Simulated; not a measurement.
# Pb2Tm2Cu2, PBE: a self-consistent calculation at fixed positions

Program: an electronic-structure code (development build), plane waves with its own PAW datasets. The cell is a known structure type with other elements put in, at an estimated volume. It was generated, and needn't be a real material.

## Input

Lengths are in Å, energies in eV and positions fractional. Keys for the starting density, mixing and convergence are left out.

```yaml
crystal:
  lattice:
    - [4.564134, 0.0, 0.0]
    - [-2.282067, 3.952657, 0.0]
    - [0.0, 0.0, 7.918231]
  atoms:
    - { symbol: Pb, position: [0.3333, 0.6667, 0.75] }
    - { symbol: Pb, position: [0.6666, 0.3333, 0.25] }
    - { symbol: Tm, position: [0.0, 0.0, 0.0] }
    - { symbol: Tm, position: [0.0, 0.0, 0.5] }
    - { symbol: Cu, position: [0.3333, 0.6667, 0.25] }
    - { symbol: Cu, position: [0.6666, 0.3333, 0.75] }
kpoints:
  mp_grid: { grid: [5, 5, 3], shift: [0.0, 0.0, 0.5] }
magnetization:
  spin_polarized: false
scf:
  occupations: { method: methfessel_paxton, width: 0.0407 }
  lower_state_search: "off"
hamiltonian:
  pseudopotentials: { kind: paw }
  xc: pbe
basis:
  ecutwfc: 420
```

## Result

- Free energy: -62887.1845 eV per cell, -10481.1974 eV per atom (its zero depends on the PAW datasets)
- Energy extrapolated to zero smearing: -62887.1896 eV per cell
- Valence electrons: 112
- k-points at the start of the run: 18
- Spin: not polarised

Electrons near each atom are the smooth valence density's integral over a sphere (radii in Å: Pb 1.40, Tm 1.40, Cu 1.40). The spheres may overlap, only waves up to 11 Å⁻¹ are summed, and the values aren't ionic charges.

| Atom | Electrons |
|---|---|
| Pb 1 | 12.30 |
| Pb 2 | 12.30 |
| Tm 3 | 20.80 |
| Tm 4 | 20.80 |
| Cu 5 | 18.46 |
| Cu 6 | 18.46 |

Long-wave Fourier components of the smooth valence density, as the integral over the cell of the density times exp(-iG·r), in electrons:

| h k l | d, Å | Re | Im |
|---|---|---|---|
| 0 0 2 | 3.959 | -15.3 | 0.00 |
| 0 1 0 | 3.953 | 10.3 | 0.00 |
| 1 0 0 | 3.953 | 10.3 | -0.01 |
| 1 -1 0 | 3.953 | 10.3 | -0.01 |
| 0 1 1 | 3.537 | 11.8 | 0.00 |
| 0 1 -1 | 3.537 | -11.8 | 0.00 |
| 1 0 1 | 3.537 | -11.8 | 0.00 |
| 1 0 -1 | 3.537 | 11.8 | 0.00 |
| 1 -1 1 | 3.537 | 11.8 | 0.00 |
| 1 -1 -1 | 3.537 | -11.8 | 0.00 |
| 0 1 2 | 2.797 | 51.2 | 0.00 |
| 0 1 -2 | 2.797 | 51.2 | 0.00 |
| 1 0 2 | 2.797 | 51.2 | 0.01 |
| 1 0 -2 | 2.797 | 51.2 | 0.01 |

This state isn't known to be the ground state. Spin polarisation was switched off, and a magnetic state may lie much lower.
